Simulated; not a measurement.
# F6AuZn, a composed functional: a self-consistent calculation at fixed positions

Program: an electronic-structure code (development build), plane waves with its own PAW datasets. The cell is a known structure type with other elements put in, at an estimated volume, with no exact symmetry. It was generated, and needn't be a real material.

## Input

Lengths are in Å, energies in eV and positions fractional. Keys for the starting density, mixing and convergence are left out.

```yaml
crystal:
  lattice:
    - [2.44778416, 4.43314844, 0.01140667]
    - [-2.41039243, 4.41156068, 0.04940865]
    - [-0.04749691, -2.91586739, 4.54540863]
  atoms:
    - { symbol: F, position: [0.276891, 0.587062, 0.757398] }
    - { symbol: F, position: [0.902383, 0.232597, 0.763606] }
    - { symbol: F, position: [0.580869, 0.879585, 0.746626] }
    - { symbol: F, position: [0.723685, 0.435547, 0.252672] }
    - { symbol: F, position: [0.105691, 0.761616, 0.220125] }
    - { symbol: F, position: [0.427445, 0.056775, 0.200413] }
    - { symbol: Au, position: [0.978019, 0.055433, 0.050387] }
    - { symbol: Zn, position: [0.52655, 0.495926, 0.545582] }
kpoints:
  mp_grid: { grid: [5, 5, 4], shift: [0.0, 0.0, 0.0] }
magnetization:
  spin_polarized: false
scf:
  occupations: { method: fermi_dirac }
  lower_state_search: "off"
hamiltonian:
  pseudopotentials: { kind: paw }
  xc: { exchange: pbe, correlation: pbe }
basis:
  ecutwfc: 420
```

## Result

- Free energy: -21310.5102 eV per cell, -2663.8138 eV per atom (its zero depends on the PAW datasets)
- Energy extrapolated to zero smearing: -21310.4522 eV per cell
- Valence electrons: 73
- k-points at the start of the run: 51
- Spin: not polarised

Electrons near each atom are the smooth valence density's integral over a sphere (radii in Å: F 0.96, Au 1.40, Zn 1.40). The spheres may overlap, only waves up to 11 Å⁻¹ are summed, and the values aren't ionic charges.

| Atom | Electrons |
|---|---|
| F 1 | 6.68 |
| F 2 | 6.77 |
| F 3 | 6.70 |
| F 4 | 6.78 |
| F 5 | 6.82 |
| F 6 | 6.65 |
| Au 7 | 18.67 |
| Zn 8 | 12.17 |

Long-wave Fourier components of the smooth valence density, as its integral over the cell times exp(-iG·r), in electrons:

| h k l | d, Å | Re | Im |
|---|---|---|---|
| 0 0 1 | 4.565 | 8.30 | -1.27 |
| 1 1 -1 | 4.191 | 4.00 | 0.12 |
| 0 1 0 | 4.075 | 4.18 | -2.10 |
| 1 0 0 | 4.072 | 1.33 | 3.48 |
| 1 1 0 | 3.739 | 25.3 | -6.69 |
| 1 0 -1 | 3.637 | 21.1 | 5.13 |
| 0 1 -1 | 3.574 | 23.0 | 2.80 |
| 0 1 1 | 2.691 | 17.2 | -8.75 |
| 1 1 -2 | 2.689 | 11.6 | 7.11 |
| 1 0 1 | 2.663 | 16.3 | -6.58 |
| 2 1 -1 | 2.530 | 6.90 | 2.57 |
| 1 2 -1 | 2.510 | -2.09 | -1.63 |
| 1 -1 0 | 2.429 | 3.10 | 4.03 |
| 1 1 1 | 2.343 | 0.77 | -0.57 |

This state isn't known to be the ground state.
